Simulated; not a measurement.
# PrBa2SbO6, r2SCAN: a self-consistent calculation at fixed positions

Program: an electronic-structure code (development build), plane waves with its own PAW datasets. The cell is a known structure type with other elements put in, at an estimated volume. It was generated, and needn't be a real material.

## Input

Lengths are in Å, energies in eV and positions fractional. Keys for the starting density, mixing and convergence are left out.

```yaml
crystal:
  lattice:
    - [0.0, 4.22070571, 4.22070571]
    - [4.22070571, 0.0, 4.22070571]
    - [4.22070571, 4.22070571, 0.0]
  atoms:
    - { symbol: Pr, position: [0.5, 0.5, 0.5] }
    - { symbol: Ba, position: [0.25, 0.25, 0.25] }
    - { symbol: Ba, position: [0.75, 0.75, 0.75] }
    - { symbol: Sb, position: [0.0, 0.0, 0.0] }
    - { symbol: O, position: [0.765, 0.235, 0.235] }
    - { symbol: O, position: [0.235, 0.765, 0.235] }
    - { symbol: O, position: [0.235, 0.765, 0.765] }
    - { symbol: O, position: [0.765, 0.235, 0.765] }
    - { symbol: O, position: [0.235, 0.235, 0.765] }
    - { symbol: O, position: [0.765, 0.765, 0.235] }
kpoints:
  mp_grid: { grid: [4, 4, 4], shift: [0.0, 0.0, 0.0] }
magnetization:
  spin_polarized: false
scf:
  occupations: { method: fermi_dirac, width: 0.0206 }
  lower_state_search: standard
hamiltonian:
  pseudopotentials: { kind: paw }
  xc: r2scan
basis:
  ecutwfc: 500
```

## Result

- Free energy: -28799.6452 eV per cell, -2879.9645 eV per atom (its zero depends on the PAW datasets)
- Energy extrapolated to zero smearing: -28799.6419 eV per cell
- Valence electrons: 84
- k-points at the start of the run: 8
- Spin: not polarised

Electrons near each atom are the smooth valence density's integral over a sphere (radii in Å: Pr 1.40, Ba 1.40, Sb 1.40, O 0.95). The spheres may overlap, only waves up to 11 Å⁻¹ are summed, and the values aren't ionic charges.

| Atom | Electrons |
|---|---|
| Pr 1 | 10.81 |
| Ba 2 | 7.35 |
| Ba 3 | 7.35 |
| Sb 4 | 13.99 |
| O 5 | 5.77 |
| O 6 | 5.77 |
| O 7 | 5.77 |
| O 8 | 5.77 |
| O 9 | 5.77 |
| O 10 | 5.77 |

Long-wave Fourier components of the smooth valence density, as its integral over the cell times exp(-iG·r), in electrons:

| h k l | d, Å | Re | Im |
|---|---|---|---|
| 0 0 1 | 4.874 | 5.62 | 0.00 |
| 0 1 0 | 4.874 | 5.62 | 0.00 |
| 1 0 0 | 4.874 | 5.62 | 0.00 |
| 1 1 1 | 4.874 | 5.62 | 0.00 |
| 0 1 1 | 4.221 | 18.9 | 0.00 |
| 1 0 1 | 4.221 | 18.9 | 0.00 |
| 1 1 0 | 4.221 | 18.9 | 0.00 |
| 0 1 -1 | 2.985 | 12.2 | 0.00 |
| 1 0 -1 | 2.985 | 12.2 | 0.00 |
| 1 1 2 | 2.985 | 12.2 | 0.00 |
| 1 2 1 | 2.985 | 12.2 | 0.00 |
| 1 -1 0 | 2.985 | 12.2 | 0.00 |
| 2 1 1 | 2.985 | 12.2 | 0.00 |
| 0 1 2 | 2.545 | 2.51 | 0.00 |

This state isn't known to be the ground state.
